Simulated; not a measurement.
# Cu4Bi4S8, PBE: a self-consistent calculation at fixed positions

Program: an electronic-structure code (development build), plane waves with its own PAW datasets. The cell matches entry 9009502 of the Crystallography Open Database, at 1.040 times its volume per atom.

## Input

Lengths are in Å, energies in eV and positions fractional. Keys for the starting density, mixing and convergence are left out.

```yaml
crystal:
  lattice:
    - [6.22232, 0.0, 0.0]
    - [0.0, 3.970803, 0.0]
    - [0.0, 0.0, 14.715611]
  atoms:
    - { symbol: Cu, position: [0.746, 0.75, 0.1721] }
    - { symbol: Cu, position: [0.754, 0.25, 0.6721] }
    - { symbol: Cu, position: [0.246, 0.75, 0.3279] }
    - { symbol: Cu, position: [0.254, 0.25, 0.8279] }
    - { symbol: Bi, position: [0.2318, 0.25, 0.0638] }
    - { symbol: Bi, position: [0.2682, 0.75, 0.5638] }
    - { symbol: Bi, position: [0.7318, 0.25, 0.4362] }
    - { symbol: Bi, position: [0.7682, 0.75, 0.9362] }
    - { symbol: S, position: [0.647, 0.25, 0.102] }
    - { symbol: S, position: [0.853, 0.75, 0.602] }
    - { symbol: S, position: [0.147, 0.25, 0.398] }
    - { symbol: S, position: [0.353, 0.75, 0.898] }
    - { symbol: S, position: [0.129, 0.75, 0.182] }
    - { symbol: S, position: [0.371, 0.25, 0.682] }
    - { symbol: S, position: [0.629, 0.75, 0.318] }
    - { symbol: S, position: [0.871, 0.25, 0.818] }
kpoints:
  mp_grid: { grid: [3, 5, 2], shift: [0.5, 0.0, 0.0] }
magnetization:
  spin_polarized: false
scf:
  occupations: { method: fermi_dirac }
  lower_state_search: "off"
hamiltonian:
  pseudopotentials: { kind: paw }
  xc: pbe
basis:
  ecutwfc: 420
```

## Result

- Free energy: -83307.8495 eV per cell, -5206.7406 eV per atom (its zero depends on the PAW datasets)
- Energy extrapolated to zero smearing: -83307.8299 eV per cell
- Valence electrons: 184
- k-points at the start of the run: 12
- Spin: not polarised

Electrons near each atom are the smooth valence density's integral over a sphere (radii in Å: Cu 1.40, Bi 1.40, S 1.32). The spheres may overlap, only waves up to 11 Å⁻¹ are summed, and the values aren't ionic charges.

| Atom | Electrons |
|---|---|
| Cu 1 | 18.68 |
| Cu 2 | 18.68 |
| Cu 3 | 18.68 |
| Cu 4 | 18.68 |
| Bi 5 | 12.66 |
| Bi 6 | 12.66 |
| Bi 7 | 12.66 |
| Bi 8 | 12.66 |
| S 9 | 5.32 |
| S 10 | 5.32 |
| S 11 | 5.32 |
| S 12 | 5.32 |
| S 13 | 5.33 |
| S 14 | 5.33 |
| S 15 | 5.33 |
| S 16 | 5.33 |

Long-wave Fourier components of the smooth valence density, as its integral over the cell times exp(-iG·r), in electrons:

| h k l | d, Å | Re | Im |
|---|---|---|---|
| 0 0 2 | 7.358 | -11.7 | 0.00 |
| 1 0 1 | 5.731 | 0.38 | 0.00 |
| 1 0 -1 | 5.731 | 0.38 | 0.00 |
| 1 0 2 | 4.751 | 28.1 | 0.00 |
| 1 0 -2 | 4.751 | -28.1 | 0.00 |
| 1 0 3 | 3.852 | -3.37 | 0.00 |
| 1 0 -3 | 3.852 | -3.37 | 0.00 |
| 0 1 1 | 3.834 | 45.7 | 0.00 |
| 0 1 -1 | 3.834 | -45.7 | 0.00 |
| 0 0 4 | 3.679 | -38.5 | 0.00 |
| 1 1 1 | 3.264 | -48.2 | 0.00 |
| 1 1 -1 | 3.264 | -48.2 | 0.00 |
| 1 -1 1 | 3.264 | 48.2 | 0.00 |
| 1 -1 -1 | 3.264 | 48.2 | 0.00 |

This state isn't known to be the ground state.
